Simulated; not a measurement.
# Be6Ni4La2, a composed functional: a self-consistent calculation at fixed positions

Program: an electronic-structure code (development build), plane waves with its own PAW datasets. The cell is a known structure type with other elements put in, then strained and with its atoms displaced. It was generated, and needn't be a real material.

## Input

Lengths are in Å, energies in eV and positions fractional. Keys for the starting density, mixing and convergence are left out.

```yaml
crystal:
  lattice:
    - [4.596351, 3.651026, 0.017343]
    - [4.637204, -3.704076, -0.038453]
    - [0.010661, -0.03659, -4.562609]
  atoms:
    - { symbol: Be, position: [0.450197, 0.90203, 0.762538] }
    - { symbol: Be, position: [0.530815, 0.134424, 0.255757] }
    - { symbol: Be, position: [0.88512, 0.484221, 0.283593] }
    - { symbol: Be, position: [0.044531, 0.5175, 0.746378] }
    - { symbol: Ni, position: [0.245258, 0.206992, 0.009733] }
    - { symbol: Ni, position: [0.786495, 0.775041, 0.505805] }
    - { symbol: Ni, position: [0.825769, 0.830346, 0.985402] }
    - { symbol: Ni, position: [0.203093, 0.188302, 0.468142] }
    - { symbol: Be, position: [0.135529, 0.934385, 0.743823] }
    - { symbol: Be, position: [0.968599, 0.061436, 0.254416] }
    - { symbol: La, position: [0.650367, 0.298486, 0.762889] }
    - { symbol: La, position: [0.344842, 0.660939, 0.228369] }
kpoints:
  mp_grid: { grid: [3, 3, 4], shift: [0.5, 0.0, 0.5] }
magnetization:
  spin_polarized: false
scf:
  occupations: { method: fermi_dirac }
  lower_state_search: "off"
hamiltonian:
  pseudopotentials: { kind: paw }
  xc: { exchange: r2scan, correlation: pbe }
basis:
  ecutwfc: 500
```

## Result

- Free energy: -36466.1744 eV per cell, -3038.8479 eV per atom (its zero depends on the PAW datasets)
- Energy extrapolated to zero smearing: -36466.0543 eV per cell
- Valence electrons: 106
- k-points at the start of the run: 18
- Spin: not polarised

Electrons near each atom are the smooth valence density's integral over a sphere (radii in Å: Be 1.31, Ni 1.38, La 1.40). The spheres may overlap, only waves up to 11 Å⁻¹ are summed, and the values aren't ionic charges.

| Atom | Electrons |
|---|---|
| Be 1 | 2.33 |
| Be 2 | 2.44 |
| Be 3 | 2.18 |
| Be 4 | 2.06 |
| Ni 5 | 18.30 |
| Ni 6 | 18.02 |
| Ni 7 | 17.98 |
| Ni 8 | 18.35 |
| Be 9 | 2.43 |
| Be 10 | 2.39 |
| La 11 | 8.40 |
| La 12 | 8.33 |

Long-wave Fourier components of the smooth valence density, as its integral over the cell times exp(-iG·r), in electrons:

| h k l | d, Å | Re | Im |
|---|---|---|---|
| 0 1 0 | 5.784 | 16.7 | -1.50 |
| 1 0 0 | 5.721 | 9.51 | -2.15 |
| 1 1 0 | 4.617 | -38.7 | 5.24 |
| 0 0 1 | 4.562 | 1.38 | -2.00 |
| 1 -1 0 | 3.677 | 51.2 | -6.14 |
| 0 1 1 | 3.609 | 5.01 | -1.47 |
| 1 0 -1 | 3.583 | 10.5 | -2.23 |
| 0 1 -1 | 3.556 | 1.09 | -2.96 |
| 1 0 1 | 3.551 | -13.0 | -2.92 |
| 1 1 1 | 3.252 | -0.66 | 12.6 |
| 1 1 -1 | 3.238 | 7.76 | 9.91 |
| 0 2 0 | 2.892 | -43.8 | -2.06 |
| 1 -1 -1 | 2.885 | -6.18 | 2.73 |
| 2 0 0 | 2.861 | -44.8 | 8.59 |

This state isn't known to be the ground state.
